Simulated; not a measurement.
# O6Sr5B2P2, a composed functional: a self-consistent calculation at fixed positions

Program: an electronic-structure code (development build), plane waves with its own PAW datasets. The cell is a crystal's, with a point defect. It was generated, and needn't be a real material.

## Input

Lengths are in Å, energies in eV and positions fractional. Keys for the starting density, mixing and convergence are left out.

```yaml
crystal:
  lattice:
    - [5.176811, 9.2e-05, -0.001136]
    - [-2.588325, 4.484054, 0.000141]
    - [-0.002745, -0.001192, 12.502574]
  atoms:
    - { symbol: O, position: [0.479018, 0.995709, 0.256078] }
    - { symbol: O, position: [0.45314, 0.500526, 0.751766] }
    - { symbol: O, position: [0.990759, 0.531726, 0.248957] }
    - { symbol: O, position: [0.503232, 0.973376, 0.747153] }
    - { symbol: O, position: [0.511007, 0.459792, 0.24157] }
    - { symbol: O, position: [0.023476, 0.532596, 0.742123] }
    - { symbol: Sr, position: [0.999811, 0.033284, 0.257808] }
    - { symbol: Sr, position: [0.983459, 0.98549, 0.759505] }
    - { symbol: Sr, position: [0.322602, 0.663135, 0.109001] }
    - { symbol: Sr, position: [0.677977, 0.357475, 0.59471] }
    - { symbol: Sr, position: [0.336709, 0.670296, 0.399749] }
    - { symbol: B, position: [0.333555, 0.674474, 0.752137] }
    - { symbol: B, position: [0.668767, 0.344081, 0.244031] }
    - { symbol: P, position: [0.022305, 0.019783, 0.005287] }
    - { symbol: P, position: [0.008347, 0.006349, 0.494332] }
kpoints:
  mp_grid: { grid: [4, 4, 2], shift: [0.0, 0.0, 0.5] }
magnetization:
  spin_polarized: false
scf:
  occupations: { method: fermi_dirac }
  lower_state_search: "off"
hamiltonian:
  pseudopotentials: { kind: paw }
  xc: { exchange: r2scan, correlation: pbesol }
basis:
  ecutwfc: 500
```

## Result

- Free energy: -23084.2294 eV per cell, -1538.9486 eV per atom (its zero depends on the PAW datasets)
- Energy extrapolated to zero smearing: -23084.0550 eV per cell
- Valence electrons: 102
- k-points at the start of the run: 16
- Spin: not polarised

Electrons near each atom are the smooth valence density's integral over a sphere (radii in Å: O 0.95, Sr 1.40, B 1.15, P 1.39). The spheres may overlap, only waves up to 11 Å⁻¹ are summed, and the values aren't ionic charges.

| Atom | Electrons |
|---|---|
| O 1 | 5.84 |
| O 2 | 5.93 |
| O 3 | 5.91 |
| O 4 | 5.91 |
| O 5 | 6.10 |
| O 6 | 5.88 |
| Sr 7 | 8.15 |
| Sr 8 | 8.08 |
| Sr 9 | 8.13 |
| Sr 10 | 8.05 |
| Sr 11 | 8.11 |
| B 12 | 5.69 |
| B 13 | 5.17 |
| P 14 | 4.16 |
| P 15 | 4.46 |

Long-wave Fourier components of the smooth valence density, as its integral over the cell times exp(-iG·r), in electrons:

| h k l | d, Å | Re | Im |
|---|---|---|---|
| 0 0 1 | 12.503 | -8.05 | -6.36 |
| 0 0 2 | 6.251 | -39.9 | -6.73 |
| 0 1 0 | 4.484 | -3.29 | 6.93 |
| 1 0 0 | 4.484 | -1.72 | -7.86 |
| 1 -1 0 | 4.483 | -2.77 | 5.20 |
| 0 1 -1 | 4.221 | 0.01 | 2.09 |
| 1 0 -1 | 4.221 | 7.98 | -6.72 |
| 1 -1 -1 | 4.221 | 0.54 | 2.13 |
| 0 1 1 | 4.221 | 5.20 | 4.76 |
| 1 -1 1 | 4.220 | 5.26 | 6.37 |
| 1 0 1 | 4.220 | -3.27 | -2.97 |
| 0 0 3 | 4.168 | 0.28 | -6.30 |
| 1 0 -2 | 3.644 | -1.26 | -2.35 |
| 0 1 -2 | 3.644 | 6.79 | -6.87 |

This state isn't known to be the ground state.
